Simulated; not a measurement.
# W2Te4, revPBE with spin-orbit coupling: a self-consistent calculation at fixed positions

Program: an electronic-structure code (development build), plane waves with its own PAW datasets. The cell is a known structure type with other elements put in, then strained and with its atoms displaced. It was generated, and needn't be a real material.

## Input

Lengths are in Å, energies in eV and positions fractional. Keys for the starting density, mixing and convergence are left out.

```yaml
crystal:
  lattice:
    - [1.785687, 3.096131, 0.037354]
    - [-1.80034, 3.104591, 0.031718]
    - [0.022218, 0.157211, 14.229691]
  atoms:
    - { symbol: W, position: [0.336861, 0.334032, 0.233381] }
    - { symbol: W, position: [0.577093, 0.818812, 0.759091] }
    - { symbol: Te, position: [0.434976, 0.29341, 0.592092] }
    - { symbol: Te, position: [0.578708, 0.704551, 0.144318] }
    - { symbol: Te, position: [0.248685, 0.331071, 0.903376] }
    - { symbol: Te, position: [0.542845, 0.697221, 0.372772] }
kpoints:
  mp_grid: { grid: [6, 6, 2], shift: [0.5, 0.5, 0.0] }
magnetization:
  noncollinear: true
  spin_orbit: true
scf:
  occupations: { method: fermi_dirac }
hamiltonian:
  pseudopotentials: { kind: paw_fr }
  xc: revpbe
basis:
  ecutwfc: 420
```

## Result

- Free energy: -48787.4838 eV per cell, -8131.2473 eV per atom (its zero depends on the PAW datasets)
- Energy extrapolated to zero smearing: -48787.4198 eV per cell
- Valence electrons: 92
- k-points at the start of the run: 36
- Spin: spinor wavefunctions, with every site's spin moment under 0.01 μB

Electrons near each atom are the smooth valence density's integral over a sphere (radii in Å: W 1.40, Te 1.40). The spheres may overlap, only waves up to 11 Å⁻¹ are summed, and the values aren't ionic charges.

| Atom | Electrons |
|---|---|
| W 1 | 12.98 |
| W 2 | 12.01 |
| Te 3 | 13.98 |
| Te 4 | 14.80 |
| Te 5 | 14.10 |
| Te 6 | 14.13 |

Long-wave Fourier components of the smooth valence density, as its integral over the cell times exp(-iG·r), in electrons:

| h k l | d, Å | Re | Im |
|---|---|---|---|
| 0 0 1 | 14.227 | 0.68 | -5.96 |
| 0 0 2 | 7.114 | -17.4 | -0.46 |
| 0 0 3 | 4.742 | -8.38 | 10.7 |
| 0 0 4 | 3.557 | -19.2 | 5.07 |
| 0 1 0 | 3.111 | -13.9 | 0.86 |
| 1 1 0 | 3.100 | -20.8 | -2.75 |
| 1 0 0 | 3.098 | -37.2 | -9.35 |
| 0 1 1 | 3.044 | 8.86 | 7.17 |
| 1 1 1 | 3.043 | -18.9 | -9.37 |
| 1 0 1 | 3.035 | 10.7 | 1.80 |
| 0 1 -1 | 3.034 | -11.7 | -7.29 |
| 1 0 -1 | 3.018 | 4.60 | -9.94 |
| 1 1 -1 | 3.015 | 2.68 | 3.78 |
| 1 1 2 | 2.865 | 12.1 | 1.69 |

This state isn't known to be the ground state.
